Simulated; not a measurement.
# Sb2Bi, r2SCAN: a self-consistent calculation at fixed positions

Program: an electronic-structure code (development build), plane waves with its own PAW datasets. The cell is a known structure type with other elements put in, then strained and with its atoms displaced. It was generated, and needn't be a real material.

## Input

Lengths are in Å, energies in eV and positions fractional. Keys for the starting density, mixing and convergence are left out.

```yaml
crystal:
  lattice:
    - [3.354552, -0.026961, 0.015333]
    - [-0.026961, 3.404625, -0.05917]
    - [0.031637, -0.122083, 7.065779]
  atoms:
    - { symbol: Sb, position: [0.53384, 0.529263, 0.308393] }
    - { symbol: Sb, position: [0.522566, 0.488468, 0.669873] }
    - { symbol: Bi, position: [0.017744, 0.982598, 0.998554] }
kpoints:
  mp_grid: { grid: [5, 5, 3], shift: [0.0, 0.5, 0.0] }
magnetization:
  spin_polarized: false
scf:
  occupations: { method: fermi_dirac }
  lower_state_search: "off"
hamiltonian:
  pseudopotentials: { kind: paw }
  xc: r2scan
basis:
  ecutwfc: 500
```

## Result

- Free energy: -25407.5654 eV per cell, -8469.1885 eV per atom (its zero depends on the PAW datasets)
- Energy extrapolated to zero smearing: -25407.5464 eV per cell
- Valence electrons: 45
- k-points at the start of the run: 38
- Spin: not polarised

Electrons near each atom are the smooth valence density's integral over a sphere (radii in Å: Sb 1.40, Bi 1.40). The spheres may overlap, only waves up to 11 Å⁻¹ are summed, and the values aren't ionic charges.

| Atom | Electrons |
|---|---|
| Sb 1 | 13.16 |
| Sb 2 | 13.13 |
| Bi 3 | 12.81 |

Long-wave Fourier components of the smooth valence density, as its integral over the cell times exp(-iG·r), in electrons:

| h k l | d, Å | Re | Im |
|---|---|---|---|
| 0 0 1 | 7.062 | 1.83 | -0.65 |
| 0 0 2 | 3.531 | -3.61 | -1.60 |
| 0 1 0 | 3.403 | -10.5 | 2.05 |
| 1 0 0 | 3.354 | -10.2 | 2.42 |
| 0 1 -1 | 3.108 | 13.5 | 0.14 |
| 1 0 1 | 3.040 | 16.0 | -1.69 |
| 0 1 1 | 3.025 | 17.4 | 1.06 |
| 1 0 -1 | 3.020 | 14.5 | -2.63 |
| 0 1 -2 | 2.494 | 17.0 | -1.53 |
| 1 0 2 | 2.442 | 15.1 | -0.94 |
| 1 0 -2 | 2.421 | 15.2 | -3.78 |
| 0 1 2 | 2.409 | 13.7 | 1.38 |
| 1 -1 0 | 2.408 | 20.1 | -3.04 |
| 1 1 0 | 2.370 | 19.4 | -3.24 |

This state isn't known to be the ground state.
